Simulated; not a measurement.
# Ni2Ag4O4, r2SCAN: a self-consistent calculation at fixed positions

Program: an electronic-structure code (development build), plane waves with its own PAW datasets. The cell matches entry 1509683 of the Crystallography Open Database, at 1.014 times its volume per atom.

## Input

Lengths are in Å, energies in eV and positions fractional. Keys for the starting density, mixing and convergence are left out.

```yaml
crystal:
  lattice:
    - [1.46641943, -0.84663833, 16.09495911]
    - [-1.46641943, 0.84663833, 8.04747955]
    - [1.46641943, 2.539915, 0.0]
  atoms:
    - { symbol: Ni, position: [0.0, 0.0, 0.0] }
    - { symbol: Ni, position: [0.5, 0.0, 0.5] }
    - { symbol: Ag, position: [0.21395, 0.21395, 0.0] }
    - { symbol: Ag, position: [0.71395, 0.21395, 0.5] }
    - { symbol: Ag, position: [0.28605, 0.78605, 0.5] }
    - { symbol: Ag, position: [0.78605, 0.78605, 0.0] }
    - { symbol: O, position: [0.37589, 0.37589, 0.0] }
    - { symbol: O, position: [0.87589, 0.37589, 0.5] }
    - { symbol: O, position: [0.12411, 0.62411, 0.5] }
    - { symbol: O, position: [0.62411, 0.62411, 0.0] }
kpoints:
  mp_grid: { grid: [4, 7, 6], shift: [0.5, 0.5, 0.0] }
magnetization:
  spin_polarized: true
scf:
  occupations: { method: fermi_dirac }
hamiltonian:
  pseudopotentials: { kind: paw }
  xc: r2scan
basis:
  ecutwfc: 500
```

## Result

- Free energy: -44376.3906 eV per cell, -4437.6391 eV per atom (its zero depends on the PAW datasets)
- Energy extrapolated to zero smearing: -44376.3250 eV per cell
- Valence electrons: 136
- k-points at the start of the run: 56
- Spin: collinear
- Total spin moment of the cell: about 2.0 μB

Electrons near each atom are the smooth valence density's integral over a sphere (radii in Å: Ni 1.38, Ag 1.40, O 0.95). The spheres may overlap, only waves up to 11 Å⁻¹ are summed, and the values aren't ionic charges. The spin moments are the program's own, from other spheres that don't overlap.

| Atom | Electrons | Spin moment, μB |
|---|---|---|
| Ni 1 | 18.18 | 1.02 |
| Ni 2 | 18.18 | 1.02 |
| Ag 3 | 18.03 | -0.01 |
| Ag 4 | 18.03 | -0.01 |
| Ag 5 | 18.03 | -0.01 |
| Ag 6 | 18.03 | -0.01 |
| O 7 | 5.65 | -0.03 |
| O 8 | 5.65 | -0.03 |
| O 9 | 5.65 | -0.03 |
| O 10 | 5.65 | -0.03 |

Long-wave Fourier components of the smooth valence density, as its integral over the cell times exp(-iG·r), in electrons:

| h k l | d, Å | Re | Im |
|---|---|---|---|
| 2 1 0 | 8.047 | 5.53 | 0.00 |
| 4 2 0 | 4.024 | 17.1 | 0.00 |
| 6 3 0 | 2.683 | 54.3 | 0.00 |
| 1 0 1 | 2.526 | 23.4 | 0.00 |
| 1 0 -1 | 2.526 | 23.4 | 0.00 |
| 0 1 0 | 2.526 | 23.4 | 0.00 |
| 1 1 1 | 2.486 | -14.3 | 0.00 |
| 1 1 -1 | 2.486 | -14.3 | 0.00 |
| 2 0 0 | 2.486 | -14.3 | 0.00 |
| 3 1 1 | 2.341 | 34.0 | 0.00 |
| 3 1 -1 | 2.341 | 34.0 | 0.00 |
| 2 2 0 | 2.341 | 34.0 | 0.00 |
| 3 2 1 | 2.248 | 68.2 | 0.00 |
| 3 2 -1 | 2.248 | 68.2 | 0.00 |

This state isn't known to be the ground state.
